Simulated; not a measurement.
# Ba2B2O6Mg, r2SCAN: a self-consistent calculation at fixed positions

Program: an electronic-structure code (development build), plane waves with its own PAW datasets. The cell is strained, with displaced atoms. It was generated, and needn't be a real material.

## Input

Lengths are in Å, energies in eV and positions fractional. Keys for the starting density, mixing and convergence are left out.

```yaml
crystal:
  lattice:
    - [2.449817, 4.422867, -0.06812]
    - [-2.622286, 4.522442, 0.139981]
    - [-0.156986, -2.93901, 5.323999]
  atoms:
    - { symbol: Ba, position: [0.21387, 0.237547, 0.675242] }
    - { symbol: Ba, position: [0.77334, 0.777284, 0.328723] }
    - { symbol: B, position: [0.397247, 0.393924, 0.222554] }
    - { symbol: B, position: [0.579546, 0.592551, 0.760141] }
    - { symbol: O, position: [0.268446, 0.703589, 0.247476] }
    - { symbol: O, position: [0.264431, 0.269602, 0.234909] }
    - { symbol: O, position: [0.712538, 0.263313, 0.229413] }
    - { symbol: O, position: [0.755533, 0.268053, 0.769835] }
    - { symbol: O, position: [0.291356, 0.753984, 0.773296] }
    - { symbol: O, position: [0.729683, 0.744865, 0.77087] }
    - { symbol: Mg, position: [0.997803, 0.001575, 0.003282] }
kpoints:
  mp_grid: { grid: [5, 4, 4], shift: [0.5, 0.0, 0.0] }
magnetization:
  spin_polarized: false
scf:
  occupations: { method: fermi_dirac }
  lower_state_search: "off"
hamiltonian:
  pseudopotentials: { kind: paw }
  xc: r2scan
basis:
  ecutwfc: 500
```

## Result

- Free energy: -17594.9273 eV per cell, -1599.5388 eV per atom (its zero depends on the PAW datasets)
- Energy extrapolated to zero smearing: -17594.9273 eV per cell
- Valence electrons: 72
- k-points at the start of the run: 42
- Spin: not polarised

Electrons near each atom are the smooth valence density's integral over a sphere (radii in Å: Ba 1.40, B 1.15, O 0.95, Mg 1.40). The spheres may overlap, only waves up to 11 Å⁻¹ are summed, and the values aren't ionic charges.

| Atom | Electrons |
|---|---|
| Ba 1 | 7.51 |
| Ba 2 | 7.51 |
| B 3 | 6.51 |
| B 4 | 5.79 |
| O 5 | 5.97 |
| O 6 | 6.15 |
| O 7 | 5.98 |
| O 8 | 5.91 |
| O 9 | 6.05 |
| O 10 | 6.01 |
| Mg 11 | 9.88 |

Long-wave Fourier components of the smooth valence density, as the integral over the cell of the density times exp(-iG·r), in electrons:

| h k l | d, Å | Re | Im |
|---|---|---|---|
| 0 0 1 | 5.334 | 6.38 | -0.17 |
| 0 1 0 | 4.400 | 3.33 | -0.40 |
| 1 1 -1 | 4.290 | 1.89 | 0.09 |
| 1 0 0 | 4.117 | 2.98 | 0.07 |
| 1 1 0 | 3.925 | 9.52 | 0.01 |
| 1 0 -1 | 3.913 | 9.63 | -0.02 |
| 0 1 -1 | 3.782 | 10.2 | -1.84 |
| 0 1 1 | 3.106 | 1.94 | 0.76 |
| 1 1 -2 | 2.961 | 1.32 | -0.23 |
| 1 0 1 | 2.852 | 1.04 | 0.91 |
| 0 0 2 | 2.667 | -23.1 | 0.94 |
| 1 0 -2 | 2.655 | 16.4 | 0.83 |
| 1 1 1 | 2.619 | 17.7 | -0.22 |
| 1 2 -1 | 2.611 | 6.08 | -1.67 |

This state isn't known to be the ground state.
